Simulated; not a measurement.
# O8S2Cd2, r2SCAN: a self-consistent calculation at fixed positions

Program: an electronic-structure code (development build), plane waves with its own PAW datasets. The cell is disordered. It was generated, and needn't be a real material.

## Input

Lengths are in Å, energies in eV and positions fractional. Keys for the starting density, mixing and convergence are left out.

```yaml
crystal:
  lattice:
    - [5.053046, -0.101021, -0.218853]
    - [0.135443, 5.615107, -0.089924]
    - [0.689176, -0.46108, 5.644168]
  atoms:
    - { symbol: O, position: [0.093451, 0.210766, 0.291932] }
    - { symbol: O, position: [0.619446, 0.135596, 0.279972] }
    - { symbol: S, position: [0.349414, 0.545388, 0.336742] }
    - { symbol: S, position: [0.874587, 0.270414, 0.962352] }
    - { symbol: O, position: [0.969336, 0.877949, 0.057613] }
    - { symbol: O, position: [0.793622, 0.452584, 0.338254] }
    - { symbol: Cd, position: [0.915847, 0.864634, 0.526298] }
    - { symbol: Cd, position: [0.391484, 0.101007, 0.785662] }
    - { symbol: O, position: [0.035333, 0.432605, 0.621839] }
    - { symbol: O, position: [0.671164, 0.640341, 0.050438] }
    - { symbol: O, position: [0.321317, 0.916204, 0.199111] }
    - { symbol: O, position: [0.57649, 0.512404, 0.670021] }
kpoints:
  mp_grid: { grid: [4, 3, 3], shift: [0.0, 0.0, 0.0] }
magnetization:
  spin_polarized: false
scf:
  occupations: { method: cold, width: 0.2572 }
  lower_state_search: "off"
hamiltonian:
  pseudopotentials: { kind: paw }
  xc: r2scan
basis:
  ecutwfc: 500
```

## Result

- Free energy: -22860.5104 eV per cell, -1905.0425 eV per atom (its zero depends on the PAW datasets)
- Energy extrapolated to zero smearing: -22860.5091 eV per cell
- Valence electrons: 100
- k-points at the start of the run: 19
- Spin: not polarised

Electrons near each atom are the smooth valence density's integral over a sphere (radii in Å: O 0.95, S 1.32, Cd 1.40). The spheres may overlap, only waves up to 11 Å⁻¹ are summed, and the values aren't ionic charges.

| Atom | Electrons |
|---|---|
| O 1 | 5.29 |
| O 2 | 5.29 |
| S 3 | 4.76 |
| S 4 | 4.84 |
| O 5 | 5.27 |
| O 6 | 5.29 |
| Cd 7 | 18.37 |
| Cd 8 | 18.39 |
| O 9 | 5.32 |
| O 10 | 5.24 |
| O 11 | 5.27 |
| O 12 | 5.27 |

Long-wave Fourier components of the smooth valence density, as the integral over the cell of the density times exp(-iG·r), in electrons:

| h k l | d, Å | Re | Im |
|---|---|---|---|
| 0 0 1 | 5.661 | -11.1 | 1.59 |
| 0 1 0 | 5.592 | 15.0 | -2.53 |
| 1 0 0 | 5.042 | 4.86 | 5.50 |
| 0 1 -1 | 4.181 | -2.13 | -10.4 |
| 1 0 1 | 3.925 | -7.06 | -13.3 |
| 0 1 1 | 3.803 | 7.73 | -1.39 |
| 1 1 0 | 3.768 | -8.25 | 0.28 |
| 1 -1 0 | 3.722 | 10.6 | -20.8 |
| 1 0 -1 | 3.624 | -19.0 | 2.86 |
| 1 -1 1 | 3.301 | 3.06 | 0.64 |
| 1 1 -1 | 3.142 | 1.99 | -0.28 |
| 1 1 1 | 3.132 | -7.20 | -27.3 |
| 1 -1 -1 | 2.949 | -17.8 | -4.55 |
| 0 0 2 | 2.831 | -6.72 | -3.72 |

This state isn't known to be the ground state.
